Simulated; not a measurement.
# K2NaF6Mo, r2SCAN: a self-consistent calculation at fixed positions

Program: an electronic-structure code (development build), plane waves with its own PAW datasets. The cell is a slab in vacuum. It was generated, and needn't be a real material.

## Input

Lengths are in Å, energies in eV and positions fractional. Keys for the starting density, mixing and convergence are left out.

```yaml
crystal:
  lattice:
    - [6.036194, 0.0, 0.0]
    - [-2.820863, 5.464665, 0.0]
    - [0.0, 0.0, 14.256869]
  atoms:
    - { symbol: K, position: [0.351946, 0.585322, 0.106702] }
    - { symbol: K, position: [0.04267, 0.965681, 0.298343] }
    - { symbol: Na, position: [0.714334, 0.308473, 0.201695] }
    - { symbol: F, position: [0.53174, 0.950059, 0.317795] }
    - { symbol: F, position: [0.808129, 0.110881, 0.13232] }
    - { symbol: F, position: [0.881557, 0.650544, 0.13474] }
    - { symbol: F, position: [0.569947, 0.451465, 0.326028] }
    - { symbol: F, position: [0.315753, 0.112477, 0.100544] }
    - { symbol: F, position: [0.996441, 0.449154, 0.29703] }
    - { symbol: Mo, position: [0.006514, 0.923842, 0.020783] }
kpoints:
  mp_grid: { grid: [4, 4, 1], shift: [0.5, 0.5, 0.0] }
magnetization:
  spin_polarized: false
scf:
  occupations: { method: fermi_dirac }
  lower_state_search: "off"
hamiltonian:
  pseudopotentials: { kind: paw }
  xc: r2scan
basis:
  ecutwfc: 500
```

## Result

- Free energy: -14395.3867 eV per cell, -1439.5387 eV per atom (its zero depends on the PAW datasets)
- Energy extrapolated to zero smearing: -14395.1019 eV per cell
- Valence electrons: 83
- k-points at the start of the run: 8
- Spin: not polarised

Electrons near each atom are the smooth valence density's integral over a sphere (radii in Å: K 1.40, Na 1.40, F 0.96, Mo 1.40). The spheres may overlap, only waves up to 11 Å⁻¹ are summed, and the values aren't ionic charges.

| Atom | Electrons |
|---|---|
| K 1 | 7.77 |
| K 2 | 7.77 |
| Na 3 | 8.98 |
| F 4 | 6.53 |
| F 5 | 6.67 |
| F 6 | 6.67 |
| F 7 | 6.52 |
| F 8 | 6.68 |
| F 9 | 6.58 |
| Mo 10 | 12.24 |

Long-wave Fourier components of the smooth valence density, as the integral over the cell of the density times exp(-iG·r), in electrons:

| h k l | d, Å | Re | Im |
|---|---|---|---|
| 0 0 1 | 14.257 | 26.5 | -57.8 |
| 0 0 2 | 7.128 | -13.4 | -16.5 |
| 0 1 0 | 5.465 | 7.86 | -2.36 |
| 1 0 0 | 5.364 | 10.7 | 8.80 |
| 1 -1 0 | 5.202 | 3.04 | -11.9 |
| 0 1 1 | 5.103 | 2.97 | 3.66 |
| 0 1 -1 | 5.103 | 15.4 | 2.28 |
| 1 0 1 | 5.020 | 21.5 | -3.96 |
| 1 0 -1 | 5.020 | 1.13 | 1.06 |
| 1 -1 1 | 4.887 | 1.92 | 0.20 |
| 1 -1 -1 | 4.887 | 15.2 | -10.9 |
| 0 0 3 | 4.752 | 11.3 | -8.38 |
| 0 1 2 | 4.337 | 8.28 | 8.32 |
| 0 1 -2 | 4.337 | 12.5 | 11.1 |

This state isn't known to be the ground state.
